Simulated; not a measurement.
# TeCe2O2, PBE +U with spin-orbit coupling: a self-consistent calculation at fixed positions

Program: an electronic-structure code (development build), plane waves with its own PAW datasets. The cell is strained, with displaced atoms. It was generated, and needn't be a real material.

## Input

Lengths are in Å, energies in eV and positions fractional. Keys for the starting density, mixing and convergence are left out.

```yaml
crystal:
  lattice:
    - [0.029017, 4.001551, 0.010567]
    - [4.151117, 0.029017, 0.0126]
    - [2.070096, 1.998535, -6.424738]
  atoms:
    - { symbol: Te, position: [0.039654, 0.028088, 0.002164] }
    - { symbol: Ce, position: [0.280427, 0.33015, 0.324622], spin: 1, spin_axis: [0.00725, 0.99997, 0.00264] }
    - { symbol: Ce, position: [0.65719, 0.662335, 0.673107], spin: 1, spin_axis: [0.00725, 0.99997, 0.00264] }
    - { symbol: O, position: [0.243388, 0.725504, 0.505212] }
    - { symbol: O, position: [0.753644, 0.242387, 0.496424] }
kpoints:
  mp_grid: { grid: [5, 5, 3], shift: [0.0, 0.0, 0.5] }
magnetization:
  noncollinear: true
  spin_orbit: true
scf:
  occupations: { method: gaussian, width: 0.0902 }
hamiltonian:
  pseudopotentials: { kind: paw_fr }
  xc: pbe
  hubbard:
    projectors: all-electron-ortho-atomic
    sites: [{ species: Ce, l: f, u_eff: 7.4 }]
basis:
  ecutwfc: 420
```

## Result

- Free energy: -21287.8337 eV per cell, -4257.5667 eV per atom (its zero depends on the PAW datasets)
- Energy extrapolated to zero smearing: -21287.8337 eV per cell
- Valence electrons: 52
- k-points at the start of the run: 75
- Spin: spinor wavefunctions
- Total spin moment of the cell: about (-0.2, -0.5, 0.3) μB

Electrons near each atom are the smooth valence density's integral over a sphere (radii in Å: Te 1.40, Ce 1.40, O 0.95). The spheres may overlap, only waves up to 11 Å⁻¹ are summed, and the values aren't ionic charges. The spin moments are the program's own, under a smooth weight round each atom that overlaps its neighbours', so an atom can show some of a neighbour's spin and they needn't add up to the total.

| Atom | Electrons | Spin moment (x, y, z), μB |
|---|---|---|
| Te 1 | 14.23 | 0.00, 0.00, 0.00 |
| Ce 2 | 9.48 | -0.18, -0.09, 0.23 |
| Ce 3 | 9.41 | -0.01, -0.34, 0.07 |
| O 4 | 5.76 | 0.00, -0.01, 0.00 |
| O 5 | 5.79 | 0.00, -0.01, 0.01 |

Eigenvalues of the Hubbard occupation matrices (spin and orbital together):

- Ce 2 4f: 0.00 0.00 0.00 0.01 0.01 0.01 0.01 0.01 0.01 0.01 0.01 0.02 0.02 1.00
- Ce 3 4f: 0.00 0.01 0.01 0.01 0.01 0.01 0.01 0.01 0.01 0.01 0.01 0.01 0.01 1.00

Long-wave Fourier components of the smooth valence density, as the integral over the cell of the density times exp(-iG·r), in electrons:

| h k l | d, Å | Re | Im |
|---|---|---|---|
| 0 0 1 | 6.436 | -5.94 | -0.20 |
| 0 1 0 | 3.958 | 4.23 | -2.28 |
| 0 1 1 | 3.943 | 4.56 | -2.40 |
| 1 0 0 | 3.826 | 6.64 | -3.79 |
| 1 0 1 | 3.815 | 2.79 | -4.64 |
| 0 0 2 | 3.218 | 13.5 | -0.46 |
| 0 1 -1 | 2.992 | 19.3 | -1.30 |
| 0 1 2 | 2.974 | 18.3 | -1.55 |
| 1 0 -1 | 2.934 | 17.2 | -0.51 |
| 1 0 2 | 2.919 | 17.1 | -0.73 |
| 1 1 1 | 2.901 | 7.74 | -2.87 |
| 1 -1 0 | 2.860 | 8.46 | 1.61 |
| 1 1 0 | 2.653 | 11.5 | -3.49 |
| 1 1 2 | 2.637 | 13.6 | -3.28 |

This state isn't known to be the ground state. An open f shell has many self-consistent states, and a run often ends in a higher one.
